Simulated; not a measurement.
# CoFe, LDA: a self-consistent calculation at fixed positions

Program: an electronic-structure code (development build), plane waves with its own PAW datasets. The cell is a known structure type with other elements put in, at an estimated volume. It was generated, and needn't be a real material.

## Input

Lengths are in Å, energies in eV and positions fractional. Keys for the starting density, mixing and convergence are left out.

```yaml
crystal:
  lattice:
    - [2.91405572, 0.0, 0.0]
    - [0.0, 2.91405572, 0.0]
    - [0.0, 0.0, 2.91405572]
  atoms:
    - { symbol: Co, position: [0.0, 0.0, 0.0], spin: 2.59, spin_axis: [0.0, 0.0, 1.0] }
    - { symbol: Fe, position: [0.5, 0.5, 0.5], spin: 3.46, spin_axis: [0.835, 0.0, 0.55025] }
kpoints:
  mp_grid: { grid: [6, 6, 6], shift: [0.0, 0.0, 0.0] }
magnetization:
  noncollinear: true
  spin_orbit: false
scf:
  occupations: { method: fermi_dirac }
hamiltonian:
  pseudopotentials: { kind: paw }
  xc: lda
basis:
  ecutwfc: 420
```

## Result

The moments were held by a constraint that the input above leaves out: spin_locking {"lock_directions": true}.

- Free energy: -9482.0492 eV per cell, -4741.0246 eV per atom (its zero depends on the PAW datasets)
- Energy extrapolated to zero smearing: -9482.0034 eV per cell
- Valence electrons: 33
- k-points at the start of the run: 20
- Spin: spinor wavefunctions
- Total spin moment of the cell: about (2.4, 0.0, 3.2) μB

Electrons near each atom are the smooth valence density's integral over a sphere (radii in Å: Co 1.39, Fe 1.40). The spheres may overlap, only waves up to 11 Å⁻¹ are summed, and the values aren't ionic charges. The spin moments are the program's own, under a smooth weight round each atom that overlaps its neighbours', so an atom can show some of a neighbour's spin and they needn't add up to the total.

| Atom | Electrons | Spin moment (x, y, z), μB |
|---|---|---|
| Co 1 | 16.84 | 0.06, 0.00, 1.63 |
| Fe 2 | 15.84 | 2.23, 0.00, 1.49 |

Long-wave Fourier components of the smooth valence density, as its integral over the cell times exp(-iG·r), in electrons:

| h k l | d, Å | Re | Im |
|---|---|---|---|
| 0 0 1 | 2.914 | 1.18 | 0.00 |
| 0 1 0 | 2.914 | 1.18 | 0.00 |
| 1 0 0 | 2.914 | 1.18 | 0.00 |
| 0 1 1 | 2.061 | 18.3 | 0.00 |
| 0 1 -1 | 2.061 | 18.3 | 0.00 |
| 1 0 1 | 2.061 | 18.3 | 0.00 |
| 1 0 -1 | 2.061 | 18.3 | 0.00 |
| 1 1 0 | 2.061 | 18.3 | 0.00 |
| 1 -1 0 | 2.061 | 18.3 | 0.00 |
| 1 1 1 | 1.682 | 1.15 | 0.00 |
| 1 1 -1 | 1.682 | 1.15 | 0.00 |
| 1 -1 1 | 1.682 | 1.15 | 0.00 |
| 1 -1 -1 | 1.682 | 1.15 | 0.00 |
| 0 0 2 | 1.457 | 12.5 | 0.00 |
